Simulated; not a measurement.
# P2Cr2Nd, PBE: a self-consistent calculation at fixed positions

Program: an electronic-structure code (development build), plane waves with its own PAW datasets. The cell is a known structure type with other elements put in, then strained and with its atoms displaced. It was generated, and needn't be a real material.

## Input

Lengths are in Å, energies in eV and positions fractional. Keys for the starting density, mixing and convergence are left out.

```yaml
crystal:
  lattice:
    - [-0.007571, 4.329372, 0.020425]
    - [4.224466, -0.007571, -0.005147]
    - [2.114432, 2.137151, -4.908444]
  atoms:
    - { symbol: P, position: [0.746425, 0.276365, 0.496577] }
    - { symbol: P, position: [0.287822, 0.719257, 0.525739] }
    - { symbol: Cr, position: [0.355083, 0.3293, 0.254274] }
    - { symbol: Cr, position: [0.634104, 0.674177, 0.731722] }
    - { symbol: Nd, position: [0.979493, 0.947725, 0.001932] }
kpoints:
  mp_grid: { grid: [5, 5, 4], shift: [0.5, 0.0, 0.0] }
magnetization:
  spin_polarized: false
scf:
  occupations: { method: fermi_dirac }
  lower_state_search: "off"
hamiltonian:
  pseudopotentials: { kind: paw }
  xc: pbe
basis:
  ecutwfc: 420
```

## Result

- Free energy: -15597.5544 eV per cell, -3119.5109 eV per atom (its zero depends on the PAW datasets)
- Energy extrapolated to zero smearing: -15597.2366 eV per cell
- Valence electrons: 52
- k-points at the start of the run: 51
- Spin: not polarised

Electrons near each atom are the smooth valence density's integral over a sphere (radii in Å: P 1.39, Cr 1.40, Nd 1.40). The spheres may overlap, only waves up to 11 Å⁻¹ are summed, and the values aren't ionic charges.

| Atom | Electrons |
|---|---|
| P 1 | 4.70 |
| P 2 | 4.75 |
| Cr 3 | 13.39 |
| Cr 4 | 13.66 |
| Nd 5 | 11.51 |

Long-wave Fourier components of the smooth valence density, as its integral over the cell times exp(-iG·r), in electrons:

| h k l | d, Å | Re | Im |
|---|---|---|---|
| 0 0 1 | 4.916 | 1.74 | 0.30 |
| 1 0 0 | 3.976 | -6.14 | 0.74 |
| 1 0 1 | 3.948 | -5.92 | -0.46 |
| 0 1 1 | 3.885 | -9.85 | 2.06 |
| 0 1 0 | 3.878 | -3.10 | 2.92 |
| 1 -1 0 | 3.029 | 21.4 | -0.01 |
| 1 1 1 | 3.018 | 20.2 | 4.69 |
| 1 0 -1 | 2.625 | 19.2 | 0.66 |
| 1 0 2 | 2.601 | 17.0 | 2.30 |
| 0 1 2 | 2.592 | 15.0 | 2.34 |
| 1 -1 -1 | 2.588 | 9.83 | -1.13 |
| 0 1 -1 | 2.586 | 20.9 | 0.95 |
| 1 1 0 | 2.578 | 0.72 | 1.89 |
| 1 -1 1 | 2.569 | 2.59 | -1.94 |

This state isn't known to be the ground state.
